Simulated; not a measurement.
# Zn2Fe4O8, PBE +U: a self-consistent calculation at fixed positions

Program: an electronic-structure code (development build), plane waves with its own PAW datasets. The cell is a known structure type with other elements put in, at an estimated volume. It was generated, and needn't be a real material.

## Input

Lengths are in Å, energies in eV and positions fractional. Keys for the starting density, mixing and convergence are left out.

```yaml
crystal:
  lattice:
    - [0.0, 4.0039661, 4.0039661]
    - [4.0039661, 0.0, 4.0039661]
    - [4.0039661, 4.0039661, 0.0]
  atoms:
    - { symbol: Zn, position: [0.125, 0.125, 0.125] }
    - { symbol: Zn, position: [0.875, 0.875, 0.875] }
    - { symbol: Fe, position: [0.5, 0.5, 0.5] }
    - { symbol: Fe, position: [0.0, 0.5, 0.5] }
    - { symbol: Fe, position: [0.5, 0.5, 0.0] }
    - { symbol: Fe, position: [0.5, 0.0, 0.5] }
    - { symbol: O, position: [0.2645, 0.2645, 0.2645] }
    - { symbol: O, position: [0.2935, 0.7355, 0.7355] }
    - { symbol: O, position: [0.2645, 0.2645, 0.7065] }
    - { symbol: O, position: [0.7355, 0.2935, 0.7355] }
    - { symbol: O, position: [0.7065, 0.2645, 0.2645] }
    - { symbol: O, position: [0.7355, 0.7355, 0.7355] }
    - { symbol: O, position: [0.2645, 0.7065, 0.2645] }
    - { symbol: O, position: [0.7355, 0.7355, 0.2935] }
kpoints:
  mp_grid: { grid: [4, 4, 4], shift: [0.0, 0.0, 0.0] }
magnetization:
  spin_polarized: true
scf:
  occupations: { method: fermi_dirac }
hamiltonian:
  pseudopotentials: { kind: paw }
  xc: pbe
  hubbard: { projectors: atomic, sites: [{ species: Fe, l: d, u_eff: 4.28 }] }
basis:
  ecutwfc: 420
```

## Result

- Free energy: -29086.3602 eV per cell, -2077.5972 eV per atom (its zero depends on the PAW datasets)
- Energy extrapolated to zero smearing: -29086.3601 eV per cell
- Valence electrons: 136
- k-points at the start of the run: 36 (the crystal's symmetry wasn't imposed)
- Spin: collinear
- Total spin moment of the cell: about 4.0 μB

Electrons near each atom are the smooth valence density's integral over a sphere (radii in Å: Zn 1.40, Fe 1.40, O 0.95). The spheres may overlap, only waves up to 11 Å⁻¹ are summed, and the values aren't ionic charges. The spin moments are the program's own, from other spheres that don't overlap.

| Atom | Electrons | Spin moment, μB |
|---|---|---|
| Zn 1 | 11.99 | 0.00 |
| Zn 2 | 11.99 | 0.00 |
| Fe 3 | 17.24 | 0.94 |
| Fe 4 | 17.24 | 0.94 |
| Fe 5 | 17.24 | 0.94 |
| Fe 6 | 17.24 | 0.94 |
| O 7 | 5.82 | -0.04 |
| O 8 | 5.82 | -0.04 |
| O 9 | 5.82 | -0.04 |
| O 10 | 5.82 | -0.04 |
| O 11 | 5.82 | -0.04 |
| O 12 | 5.82 | -0.04 |
| O 13 | 5.82 | -0.04 |
| O 14 | 5.82 | -0.04 |

Long-wave Fourier components of the smooth valence density, as its integral over the cell times exp(-iG·r), in electrons:

| h k l | d, Å | Re | Im |
|---|---|---|---|
| 0 0 1 | 4.623 | -18.7 | 0.00 |
| 0 1 0 | 4.623 | -18.7 | 0.00 |
| 1 0 0 | 4.623 | -18.7 | 0.00 |
| 1 1 1 | 4.623 | 18.7 | 0.00 |
| 0 1 -1 | 2.831 | 17.5 | 0.00 |
| 1 0 -1 | 2.831 | 17.4 | 0.00 |
| 1 1 2 | 2.831 | -17.4 | 0.00 |
| 1 -1 0 | 2.831 | 17.4 | 0.00 |
| 1 2 1 | 2.831 | -17.4 | 0.00 |
| 2 1 1 | 2.831 | -17.5 | 0.00 |
| 0 1 2 | 2.414 | -28.8 | 0.00 |
| 0 2 1 | 2.414 | -28.8 | 0.00 |
| 1 0 2 | 2.414 | -28.8 | 0.00 |
| 1 1 -1 | 2.414 | 28.8 | 0.00 |

This state isn't known to be the ground state.
